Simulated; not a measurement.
# O5Si2Tl2Au, PBE: a self-consistent calculation at fixed positions

Program: an electronic-structure code (development build), plane waves with its own PAW datasets. The cell is a crystal's, with a point defect. It was generated, and needn't be a real material.

## Input

Lengths are in Å, energies in eV and positions fractional. Keys for the starting density, mixing and convergence are left out.

```yaml
crystal:
  lattice:
    - [5.217235, 0.057044, 0.068882]
    - [0.101016, 8.862393, 0.091495]
    - [0.042047, 0.031539, 3.209016]
  atoms:
    - { symbol: O, position: [0.803755, 0.153635, 0.486789] }
    - { symbol: O, position: [0.183468, 0.647495, 0.476512] }
    - { symbol: O, position: [0.298596, 0.993455, 0.004648] }
    - { symbol: O, position: [0.710231, 0.502073, 0.023562] }
    - { symbol: Si, position: [0.078571, 0.999831, 0.497084] }
    - { symbol: Si, position: [0.909736, 0.497156, 0.492555] }
    - { symbol: Tl, position: [0.49406, 0.248149, 0.012667] }
    - { symbol: Tl, position: [0.493579, 0.761812, 0.004157] }
    - { symbol: O, position: [0.825761, 0.844198, 0.490153] }
    - { symbol: Au, position: [0.189147, 0.349633, 0.501364] }
kpoints:
  mp_grid: { grid: [4, 2, 6], shift: [0.0, 0.0, 0.0] }
magnetization:
  spin_polarized: false
scf:
  occupations: { method: fermi_dirac }
  lower_state_search: "off"
hamiltonian:
  pseudopotentials: { kind: paw }
  xc: pbe
total_charge: -2
basis:
  ecutwfc: 420
```

## Result

- Free energy: -40117.6340 eV per cell, -4011.7634 eV per atom (its zero depends on the PAW datasets)
- Energy extrapolated to zero smearing: -40117.5869 eV per cell
- Valence electrons: 85
- k-points at the start of the run: 28
- Spin: not polarised

Electrons near each atom are the smooth valence density's integral over a sphere (radii in Å: O 0.95, Si 1.40, Tl 1.40, Au 1.40). The spheres may overlap, only waves up to 11 Å⁻¹ are summed, and the values aren't ionic charges.

| Atom | Electrons |
|---|---|
| O 1 | 5.61 |
| O 2 | 5.58 |
| O 3 | 5.69 |
| O 4 | 5.72 |
| Si 5 | 3.80 |
| Si 6 | 5.03 |
| Tl 7 | 11.74 |
| Tl 8 | 11.41 |
| O 9 | 5.60 |
| Au 10 | 18.71 |

Long-wave Fourier components of the smooth valence density, as its integral over the cell times exp(-iG·r), in electrons:

| h k l | d, Å | Re | Im |
|---|---|---|---|
| 0 1 0 | 8.860 | -6.43 | -9.48 |
| 1 0 0 | 5.215 | -6.49 | -10.4 |
| 1 1 0 | 4.538 | -10.5 | 2.19 |
| 1 -1 0 | 4.452 | 3.73 | 6.98 |
| 0 2 0 | 4.430 | -14.3 | 10.8 |
| 1 2 0 | 3.413 | 19.5 | 4.95 |
| 1 -2 0 | 3.340 | 3.64 | 0.16 |
| 0 0 1 | 3.208 | -4.72 | -2.93 |
| 0 1 1 | 3.035 | 5.31 | 6.91 |
| 0 1 -1 | 2.997 | 4.91 | 5.80 |
| 0 3 0 | 2.953 | 4.76 | -1.47 |
| 1 0 1 | 2.764 | -24.8 | 6.01 |
| 1 0 -1 | 2.701 | -25.2 | 5.16 |
| 1 1 1 | 2.661 | 6.01 | -18.8 |

This state isn't known to be the ground state.
